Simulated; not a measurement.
# As4Zr4Si4, r2SCAN: a self-consistent calculation at fixed positions

Program: an electronic-structure code (development build), plane waves with its own PAW datasets. The cell is a known structure type with other elements put in, at an estimated volume. It was generated, and needn't be a real material.

## Input

Lengths are in Å, energies in eV and positions fractional. Keys for the starting density, mixing and convergence are left out.

```yaml
crystal:
  lattice:
    - [6.932013, 0.0, 0.0]
    - [0.0, 4.099839, 0.0]
    - [0.0, 0.0, 7.922376]
  atoms:
    - { symbol: As, position: [0.14563, 0.25, 0.0638] }
    - { symbol: As, position: [0.35437, 0.75, 0.5638] }
    - { symbol: As, position: [0.64563, 0.25, 0.4362] }
    - { symbol: As, position: [0.85437, 0.75, 0.9362] }
    - { symbol: Zr, position: [0.02422, 0.25, 0.67823] }
    - { symbol: Zr, position: [0.47578, 0.75, 0.17823] }
    - { symbol: Zr, position: [0.52422, 0.25, 0.82177] }
    - { symbol: Zr, position: [0.97578, 0.75, 0.32177] }
    - { symbol: Si, position: [0.26297, 0.25, 0.37804] }
    - { symbol: Si, position: [0.23703, 0.75, 0.87804] }
    - { symbol: Si, position: [0.76297, 0.25, 0.12196] }
    - { symbol: Si, position: [0.73703, 0.75, 0.62196] }
kpoints:
  mp_grid: { grid: [3, 5, 3], shift: [0.5, 0.0, 0.0] }
magnetization:
  spin_polarized: false
scf:
  occupations: { method: fermi_dirac }
  lower_state_search: "off"
hamiltonian:
  pseudopotentials: { kind: paw }
  xc: r2scan
basis:
  ecutwfc: 500
```

## Result

- Free energy: -38796.9448 eV per cell, -3233.0787 eV per atom (its zero depends on the PAW datasets)
- Energy extrapolated to zero smearing: -38796.8249 eV per cell
- Valence electrons: 124
- k-points at the start of the run: 12
- Spin: not polarised

Electrons near each atom are the smooth valence density's integral over a sphere (radii in Å: As 1.40, Zr 1.40, Si 1.40). The spheres may overlap, only waves up to 11 Å⁻¹ are summed, and the values aren't ionic charges.

| Atom | Electrons |
|---|---|
| As 1 | 14.13 |
| As 2 | 14.13 |
| As 3 | 14.13 |
| As 4 | 14.13 |
| Zr 5 | 9.90 |
| Zr 6 | 9.90 |
| Zr 7 | 9.90 |
| Zr 8 | 9.90 |
| Si 9 | 3.44 |
| Si 10 | 3.44 |
| Si 11 | 3.44 |
| Si 12 | 3.44 |

Long-wave Fourier components of the smooth valence density, as the integral over the cell of the density times exp(-iG·r), in electrons:

| h k l | d, Å | Re | Im |
|---|---|---|---|
| 1 0 1 | 5.217 | 13.7 | 0.00 |
| 1 0 -1 | 5.217 | 13.7 | 0.00 |
| 0 0 2 | 3.961 | 13.7 | 0.00 |
| 0 1 1 | 3.641 | 3.57 | 0.00 |
| 0 1 -1 | 3.641 | -3.57 | 0.00 |
| 2 0 0 | 3.466 | 8.77 | 0.00 |
| 1 0 2 | 3.439 | -22.0 | 0.00 |
| 1 0 -2 | 3.439 | 22.0 | 0.00 |
| 1 1 1 | 3.224 | -25.3 | 0.00 |
| 1 1 -1 | 3.224 | -25.3 | 0.00 |
| 1 -1 1 | 3.224 | 25.3 | 0.00 |
| 1 -1 -1 | 3.224 | 25.3 | 0.00 |
| 2 0 1 | 3.175 | -8.39 | 0.00 |
| 2 0 -1 | 3.175 | 8.39 | 0.00 |

This state isn't known to be the ground state.
